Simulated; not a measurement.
# InNaRb2O6, r2SCAN: a self-consistent calculation at fixed positions

Program: an electronic-structure code (development build), plane waves with its own PAW datasets. The cell is a known structure type with other elements put in, at an estimated volume. It was generated, and needn't be a real material.

## Input

Lengths are in Å, energies in eV and positions fractional. Keys for the starting density, mixing and convergence are left out.

```yaml
crystal:
  lattice:
    - [0.0, 6.137956, 0.0]
    - [6.137956, 0.0, 0.0]
    - [3.068978, 3.068978, -4.349732]
  atoms:
    - { symbol: In, position: [0.0, 0.0, 0.0] }
    - { symbol: Na, position: [0.5, 0.5, 0.0] }
    - { symbol: Rb, position: [0.75, 0.25, 0.5] }
    - { symbol: Rb, position: [0.25, 0.75, 0.5] }
    - { symbol: O, position: [0.261, 0.807, 0.0] }
    - { symbol: O, position: [0.807, 0.739, 0.0] }
    - { symbol: O, position: [0.739, 0.193, 0.0] }
    - { symbol: O, position: [0.193, 0.261, 0.0] }
    - { symbol: O, position: [0.214, 0.214, 0.572] }
    - { symbol: O, position: [0.786, 0.786, 0.428] }
kpoints:
  mp_grid: { grid: [4, 4, 4], shift: [0.0, 0.0, 0.0] }
magnetization:
  spin_polarized: false
scf:
  occupations: { method: cold, width: 0.1494 }
  lower_state_search: "off"
hamiltonian:
  pseudopotentials: { kind: paw }
  xc: r2scan
basis:
  ecutwfc: 500
```

## Result

- Free energy: -17055.1319 eV per cell, -1705.5132 eV per atom (its zero depends on the PAW datasets)
- Energy extrapolated to zero smearing: -17055.1147 eV per cell
- Valence electrons: 76
- k-points at the start of the run: 14
- Spin: not polarised

Electrons near each atom are the smooth valence density's integral over a sphere (radii in Å: In 1.40, Na 1.40, Rb 1.40, O 0.95). The spheres may overlap, only waves up to 11 Å⁻¹ are summed, and the values aren't ionic charges.

| Atom | Electrons |
|---|---|
| In 1 | 12.80 |
| Na 2 | 8.32 |
| Rb 3 | 7.49 |
| Rb 4 | 7.49 |
| O 5 | 5.46 |
| O 6 | 5.46 |
| O 7 | 5.46 |
| O 8 | 5.46 |
| O 9 | 5.52 |
| O 10 | 5.52 |

Long-wave Fourier components of the smooth valence density, as its integral over the cell times exp(-iG·r), in electrons:

| h k l | d, Å | Re | Im |
|---|---|---|---|
| 0 1 0 | 5.015 | 7.91 | 0.00 |
| 0 1 1 | 5.015 | 7.91 | 0.00 |
| 1 0 0 | 5.015 | 7.91 | 0.00 |
| 1 0 1 | 5.015 | 7.91 | 0.00 |
| 0 0 1 | 4.350 | 16.6 | 0.00 |
| 1 1 1 | 4.340 | 15.0 | 0.00 |
| 1 -1 0 | 4.340 | 15.0 | 0.00 |
| 1 1 0 | 3.072 | 14.3 | 0.00 |
| 1 1 2 | 3.072 | 14.3 | 0.00 |
| 1 -1 1 | 3.072 | 14.3 | 0.00 |
| 1 -1 -1 | 3.072 | 14.3 | 0.00 |
| 0 2 1 | 3.069 | 16.1 | 0.00 |
| 2 0 1 | 3.069 | 16.1 | 0.00 |
| 0 1 2 | 2.622 | -2.54 | 0.00 |

This state isn't known to be the ground state.
